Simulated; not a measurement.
# Ga2Ag2, HSE06: a self-consistent calculation at fixed positions

Program: an electronic-structure code (development build), plane waves with its own PAW datasets. The cell is strained, with displaced atoms. It was generated, and needn't be a real material.

## Input

Lengths are in Å, energies in eV and positions fractional. Keys for the starting density, mixing and convergence are left out.

```yaml
crystal:
  lattice:
    - [3.073707, -0.051869, -3.106217]
    - [-0.017127, 3.115003, 0.034743]
    - [3.059232, 0.017616, 3.091742]
  atoms:
    - { symbol: Ga, position: [0.998031, 0.5361, 0.476725] }
    - { symbol: Ga, position: [0.516724, 0.527472, 0.998698] }
    - { symbol: Ag, position: [0.999029, 0.02969, 0.980324] }
    - { symbol: Ag, position: [0.522831, 0.989437, 0.491897] }
kpoints:
  mp_grid: { grid: [3, 4, 3], shift: [0, 0, 0] }
magnetization:
  spin_polarized: false
scf:
  occupations: { method: fermi_dirac }
hamiltonian:
  pseudopotentials: { kind: paw }
  xc: hse06
basis:
  ecutwfc: 420
```

## Result

The hybrid ran on the mesh above. Its free energy and density were then corrected to a 4×6×4 mesh, by adding the change that a PBE run showed between the two meshes.

- Free energy: -22753.4437 eV per cell, -5688.3609 eV per atom (its zero depends on the PAW datasets)
- Valence electrons: 64
- k-points at the start of the run: 19
- Spin: not polarised

Electrons near each atom are the smooth valence density's integral over a sphere (radii in Å: Ga 1.40, Ag 1.40). The spheres may overlap, only waves up to 11 Å⁻¹ are summed, and the values aren't ionic charges.

| Atom | Electrons |
|---|---|
| Ga 1 | 12.23 |
| Ga 2 | 12.22 |
| Ag 3 | 18.33 |
| Ag 4 | 18.36 |

Long-wave Fourier components of the smooth valence density, as its integral over the cell times exp(-iG·r), in electrons:

| h k l | d, Å | Re | Im |
|---|---|---|---|
| 1 0 0 | 4.369 | 0.22 | 3.56 |
| 0 0 1 | 4.349 | 0.02 | -0.35 |
| 0 1 0 | 3.114 | 7.54 | 2.14 |
| 1 0 -1 | 3.098 | 7.16 | -1.73 |
| 1 0 1 | 3.066 | 7.27 | -0.09 |
| 1 -1 0 | 2.565 | 0.26 | 3.05 |
| 0 1 1 | 2.542 | 0.14 | -1.32 |
| 0 1 -1 | 2.523 | -0.95 | -5.03 |
| 1 1 0 | 2.508 | -0.27 | -1.62 |
| 1 -1 -1 | 2.221 | 33.7 | -0.67 |
| 1 -1 1 | 2.197 | 32.5 | 4.79 |
| 2 0 0 | 2.184 | 32.9 | -3.89 |
| 0 0 2 | 2.175 | 32.6 | 5.46 |
| 1 1 1 | 2.173 | 33.0 | -3.23 |

This state isn't known to be the ground state.
